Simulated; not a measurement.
# Li2Mn2Cl8, PBE: a self-consistent calculation at fixed positions

Program: an electronic-structure code (development build), plane waves with its own PAW datasets. The cell is a known structure type with other elements put in, at an estimated volume. It was generated, and needn't be a real material.

## Input

Lengths are in Å, energies in eV and positions fractional. Keys for the starting density, mixing and convergence are left out.

```yaml
crystal:
  lattice:
    - [4.34497653, 0.0, 0.0]
    - [2.17248826, -8.99284127, 0.0]
    - [0.0, 0.0, -6.33829266]
  atoms:
    - { symbol: Li, position: [0.3083, 0.3834, 0.75] }
    - { symbol: Li, position: [0.6917, 0.6166, 0.25] }
    - { symbol: Mn, position: [0.0822, 0.8356, 0.75], spin: 4.5 }
    - { symbol: Mn, position: [0.9178, 0.1644, 0.25], spin: 4.5 }
    - { symbol: Cl, position: [0.1672, 0.6656, 0.4962] }
    - { symbol: Cl, position: [0.8328, 0.3344, 0.9962] }
    - { symbol: Cl, position: [0.8328, 0.3344, 0.5038] }
    - { symbol: Cl, position: [0.1672, 0.6656, 0.0038] }
    - { symbol: Cl, position: [0.0, 0.0, 0.0] }
    - { symbol: Cl, position: [0.0, 0.0, 0.5] }
    - { symbol: Cl, position: [0.5827, 0.8346, 0.75] }
    - { symbol: Cl, position: [0.4173, 0.1654, 0.25] }
kpoints:
  mp_grid: { grid: [4, 2, 3], shift: [0.5, 0.5, 0.5] }
magnetization:
  spin_polarized: true
scf:
  occupations: { method: methfessel_paxton, width: 0.0388 }
hamiltonian:
  pseudopotentials: { kind: paw }
  xc: pbe
basis:
  ecutwfc: 420
```

## Result

- Free energy: -16854.2911 eV per cell, -1404.5243 eV per atom (its zero depends on the PAW datasets)
- Energy extrapolated to zero smearing: -16854.2911 eV per cell
- Valence electrons: 92
- k-points at the start of the run: 8
- Spin: collinear
- Total spin moment of the cell: about 8.0 μB

Electrons near each atom are the smooth valence density's integral over a sphere (radii in Å: Li 1.40, Mn 1.40, Cl 1.28). The spheres may overlap, only waves up to 11 Å⁻¹ are summed, and the values aren't ionic charges. The spin moments are the program's own, from other spheres that don't overlap.

| Atom | Electrons | Spin moment, μB |
|---|---|---|
| Li 1 | 2.33 | 0.01 |
| Li 2 | 2.33 | 0.01 |
| Mn 3 | 15.25 | 3.20 |
| Mn 4 | 15.25 | 3.20 |
| Cl 5 | 6.30 | 0.05 |
| Cl 6 | 6.30 | 0.05 |
| Cl 7 | 6.30 | 0.05 |
| Cl 8 | 6.30 | 0.05 |
| Cl 9 | 6.44 | 0.08 |
| Cl 10 | 6.44 | 0.08 |
| Cl 11 | 6.44 | 0.10 |
| Cl 12 | 6.44 | 0.10 |

Long-wave Fourier components of the smooth valence density, as its integral over the cell times exp(-iG·r), in electrons:

| h k l | d, Å | Re | Im |
|---|---|---|---|
| 0 1 0 | 8.993 | 16.9 | 0.00 |
| 0 1 1 | 5.181 | -28.2 | 0.00 |
| 0 1 -1 | 5.181 | 28.2 | 0.00 |
| 0 2 0 | 4.496 | -16.0 | 0.00 |
| 1 0 0 | 4.223 | 30.7 | 0.00 |
| 1 1 0 | 4.223 | 30.7 | 0.00 |
| 0 2 1 | 3.667 | -31.9 | 0.00 |
| 0 2 -1 | 3.667 | 31.9 | 0.00 |
| 1 -1 0 | 3.518 | -4.87 | 0.00 |
| 1 2 0 | 3.518 | -4.87 | 0.00 |
| 1 0 1 | 3.515 | 9.98 | 0.00 |
| 1 0 -1 | 3.515 | -9.98 | 0.00 |
| 1 1 1 | 3.515 | -9.98 | 0.00 |
| 1 1 -1 | 3.515 | 9.98 | 0.00 |

This state isn't known to be the ground state.
